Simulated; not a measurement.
# F6TlCs3, r2SCAN: a self-consistent calculation at fixed positions

Program: an electronic-structure code (development build), plane waves with its own PAW datasets. The cell matches entry 1529658 of the Crystallography Open Database, at 1.034 times its volume per atom.

## Input

Lengths are in Å, energies in eV and positions fractional. Keys for the starting density, mixing and convergence are left out.

```yaml
crystal:
  lattice:
    - [0.0, 6.865126, 0.0]
    - [6.865126, 0.0, 0.0]
    - [3.432563, 3.432563, -4.87333]
  atoms:
    - { symbol: F, position: [0.0, 0.29, 0.0] }
    - { symbol: F, position: [0.29, 0.0, 0.0] }
    - { symbol: F, position: [0.0, 0.71, 0.0] }
    - { symbol: F, position: [0.71, 0.0, 0.0] }
    - { symbol: Tl, position: [0.0, 0.0, 0.0] }
    - { symbol: F, position: [0.21, 0.21, 0.58] }
    - { symbol: F, position: [0.79, 0.79, 0.42] }
    - { symbol: Cs, position: [0.5, 0.5, 0.0] }
    - { symbol: Cs, position: [0.75, 0.25, 0.5] }
    - { symbol: Cs, position: [0.25, 0.75, 0.5] }
kpoints:
  mp_grid: { grid: [3, 3, 4], shift: [0.0, 0.0, 0.0] }
magnetization:
  spin_polarized: false
scf:
  occupations: { method: tetrahedron }
  lower_state_search: "off"
hamiltonian:
  pseudopotentials: { kind: paw }
  xc: r2scan
basis:
  ecutwfc: 500
```

## Result

- Free energy: -33381.8816 eV per cell, -3338.1882 eV per atom (its zero depends on the PAW datasets)
- Valence electrons: 82
- k-points at the start of the run: 14
- Spin: not polarised

Electrons near each atom are the smooth valence density's integral over a sphere (radii in Å: F 0.96, Tl 1.40, Cs 1.40). The spheres may overlap, only waves up to 11 Å⁻¹ are summed, and the values aren't ionic charges.

| Atom | Electrons |
|---|---|
| F 1 | 6.78 |
| F 2 | 6.78 |
| F 3 | 6.78 |
| F 4 | 6.78 |
| Tl 5 | 11.98 |
| F 6 | 6.75 |
| F 7 | 6.75 |
| Cs 8 | 6.68 |
| Cs 9 | 6.70 |
| Cs 10 | 6.70 |

Long-wave Fourier components of the smooth valence density, as its integral over the cell times exp(-iG·r), in electrons:

| h k l | d, Å | Re | Im |
|---|---|---|---|
| 0 1 0 | 5.613 | 17.5 | 0.00 |
| 1 0 0 | 5.613 | 17.5 | 0.00 |
| 0 1 1 | 5.613 | 17.5 | 0.00 |
| 1 0 1 | 5.613 | 17.5 | 0.00 |
| 0 0 1 | 4.873 | 18.8 | 0.00 |
| 1 1 1 | 4.854 | 10.5 | 0.00 |
| 1 -1 0 | 4.854 | 10.5 | 0.00 |
| 1 1 0 | 3.439 | 2.87 | 0.00 |
| 1 -1 1 | 3.439 | 2.87 | 0.00 |
| 1 -1 -1 | 3.439 | 2.87 | 0.00 |
| 1 1 2 | 3.439 | 2.87 | 0.00 |
| 0 2 1 | 3.433 | 32.7 | 0.00 |
| 2 0 1 | 3.433 | 32.7 | 0.00 |
| 0 1 2 | 2.937 | 4.62 | 0.00 |

This state isn't known to be the ground state.
